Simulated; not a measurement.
# Y4Ge6Li4, r2SCAN: a self-consistent calculation at fixed positions

Program: an electronic-structure code (development build), plane waves with its own PAW datasets. The cell is a slab in vacuum. It was generated, and needn't be a real material.

## Input

Lengths are in Å, energies in eV and positions fractional. Keys for the starting density, mixing and convergence are left out.

```yaml
crystal:
  lattice:
    - [7.846681, 0.0, 0.0]
    - [3.484241, -10.467152, 0.0]
    - [0.0, 0.0, 19.90308302]
  atoms:
    - { symbol: "Y", position: [0.796541, 0.171893, 0.47365148] }
    - { symbol: "Y", position: [0.296464, 0.926125, 0.45054303] }
    - { symbol: "Y", position: [0.976876, 0.838194, 0.57293049] }
    - { symbol: "Y", position: [0.348041, 0.44136, 0.50468631] }
    - { symbol: Ge, position: [0.962096, 0.864198, 0.42706952] }
    - { symbol: Ge, position: [0.472375, 0.134206, 0.44407898] }
    - { symbol: Ge, position: [0.184186, 0.199194, 0.49407095] }
    - { symbol: Ge, position: [0.659508, 0.944552, 0.47273954] }
    - { symbol: Ge, position: [0.929683, 0.612333, 0.55783862] }
    - { symbol: Ge, position: [0.371335, 0.653588, 0.52146639] }
    - { symbol: Li, position: [0.629481, 0.765186, 0.56507335] }
    - { symbol: Li, position: [0.010067, 0.413438, 0.44795265] }
    - { symbol: Li, position: [0.711588, 0.49049, 0.52695765] }
    - { symbol: Li, position: [0.134596, 0.661799, 0.45867781] }
kpoints:
  mp_grid: { grid: [3, 2, 1], shift: [0.5, 0.0, 0.0] }
magnetization:
  spin_polarized: false
scf:
  occupations: { method: fermi_dirac, width: 0.0749 }
  lower_state_search: "off"
hamiltonian:
  pseudopotentials: { kind: paw }
  xc: r2scan
efield:
  axis: 3
  dipole_correction: true
basis:
  ecutwfc: 500
```

## Result

- Free energy: -42071.6725 eV per cell, -3005.1195 eV per atom (its zero depends on the PAW datasets)
- Energy extrapolated to zero smearing: -42071.5792 eV per cell
- Valence electrons: 140
- k-points at the start of the run: 4
- Spin: not polarised

Electrons near each atom are the smooth valence density's integral over a sphere (radii in Å: Y 1.40, Ge 1.40, Li 1.40). The spheres may overlap, only waves up to 11 Å⁻¹ are summed, and the values aren't ionic charges.

| Atom | Electrons |
|---|---|
| Y 1 | 8.72 |
| Y 2 | 8.74 |
| Y 3 | 8.89 |
| Y 4 | 8.91 |
| Ge 5 | 12.95 |
| Ge 6 | 13.20 |
| Ge 7 | 12.91 |
| Ge 8 | 13.20 |
| Ge 9 | 12.89 |
| Ge 10 | 13.10 |
| Li 11 | 2.63 |
| Li 12 | 2.56 |
| Li 13 | 2.62 |
| Li 14 | 3.20 |

Long-wave Fourier components of the smooth valence density, as its integral over the cell times exp(-iG·r), in electrons:

| h k l | d, Å | Re | Im |
|---|---|---|---|
| 0 0 1 | 19.903 | -132 | -7.04 |
| 0 1 0 | 10.467 | 19.9 | 16.0 |
| 0 0 2 | 9.951 | 111 | 13.0 |
| 0 1 1 | 9.264 | -25.7 | -28.4 |
| 0 1 -1 | 9.264 | -10.2 | 1.32 |
| 1 0 0 | 7.445 | 6.68 | -8.06 |
| 1 1 0 | 7.243 | -10.2 | 27.6 |
| 0 1 2 | 7.212 | 27.0 | 34.1 |
| 0 1 -2 | 7.212 | -1.42 | -20.3 |
| 1 0 1 | 6.973 | -6.49 | 13.3 |
| 1 0 -1 | 6.973 | -2.69 | 3.66 |
| 1 1 1 | 6.806 | 12.7 | -25.4 |
| 1 1 -1 | 6.806 | 6.52 | -24.6 |
| 0 0 3 | 6.634 | -81.7 | -17.0 |

This state isn't known to be the ground state.
